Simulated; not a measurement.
# Co2O4, PBEsol +U: a self-consistent calculation at fixed positions

Program: an electronic-structure code (development build), plane waves with its own PAW datasets. The cell is a known structure type with other elements put in, at an estimated volume. It was generated, and needn't be a real material.

## Input

Lengths are in Å, energies in eV and positions fractional. Keys for the starting density, mixing and convergence are left out.

```yaml
crystal:
  lattice:
    - [4.50044058, 0.0, 0.0]
    - [0.0, 4.50044058, 0.0]
    - [0.0, 0.0, 2.95837216]
  atoms:
    - { symbol: Co, position: [0.0, 0.0, 0.0], spin: 5.0 }
    - { symbol: Co, position: [0.5, 0.5, 0.5], spin: 5.0 }
    - { symbol: O, position: [0.304, 0.304, 0.0] }
    - { symbol: O, position: [0.696, 0.696, 0.0] }
    - { symbol: O, position: [0.804, 0.196, 0.5] }
    - { symbol: O, position: [0.196, 0.804, 0.5] }
kpoints:
  mp_grid: { grid: [4, 4, 6], shift: [0.5, 0.5, 0.0] }
magnetization:
  spin_polarized: true
scf:
  occupations: { method: fermi_dirac, width: 0.0162 }
hamiltonian:
  pseudopotentials: { kind: paw }
  xc: pbesol
  hubbard:
    projectors: all-electron-ortho-atomic
    sites: [{ species: Co, l: d, u_eff: 6.66 }]
basis:
  ecutwfc: 420
```

## Result

- Free energy: -12416.2478 eV per cell, -2069.3746 eV per atom (its zero depends on the PAW datasets)
- Energy extrapolated to zero smearing: -12416.2440 eV per cell
- Valence electrons: 58
- k-points at the start of the run: 48 (the crystal's symmetry wasn't imposed)
- Spin: collinear
- Total spin moment of the cell: about 2.0 μB

Electrons near each atom are the smooth valence density's integral over a sphere (radii in Å: Co 1.39, O 0.95). The spheres may overlap, only waves up to 11 Å⁻¹ are summed, and the values aren't ionic charges. The spin moments are the program's own, from other spheres that don't overlap.

| Atom | Electrons | Spin moment, μB |
|---|---|---|
| Co 1 | 17.41 | 1.96 |
| Co 2 | 17.41 | 1.96 |
| O 3 | 5.54 | -0.52 |
| O 4 | 5.54 | -0.52 |
| O 5 | 5.54 | -0.52 |
| O 6 | 5.54 | -0.52 |

Long-wave Fourier components of the smooth valence density, as the integral over the cell of the density times exp(-iG·r), in electrons:

| h k l | d, Å | Re | Im |
|---|---|---|---|
| 1 1 0 | 3.182 | 27.3 | 0.00 |
| 1 -1 0 | 3.182 | 27.3 | 0.00 |
| 0 1 1 | 2.472 | 17.1 | 0.00 |
| 0 1 -1 | 2.472 | 17.1 | 0.00 |
| 1 0 1 | 2.472 | 17.1 | 0.00 |
| 1 0 -1 | 2.472 | 17.1 | 0.00 |
| 0 2 0 | 2.250 | 10.3 | 0.00 |
| 2 0 0 | 2.250 | 10.3 | 0.00 |
| 1 1 1 | 2.167 | -11.6 | 0.00 |
| 1 1 -1 | 2.167 | -11.6 | 0.00 |
| 1 -1 1 | 2.167 | 11.6 | 0.00 |
| 1 -1 -1 | 2.167 | 11.6 | 0.00 |
| 1 2 0 | 2.013 | 7.08 | 0.00 |
| 1 -2 0 | 2.013 | -7.08 | 0.00 |

This state isn't known to be the ground state.
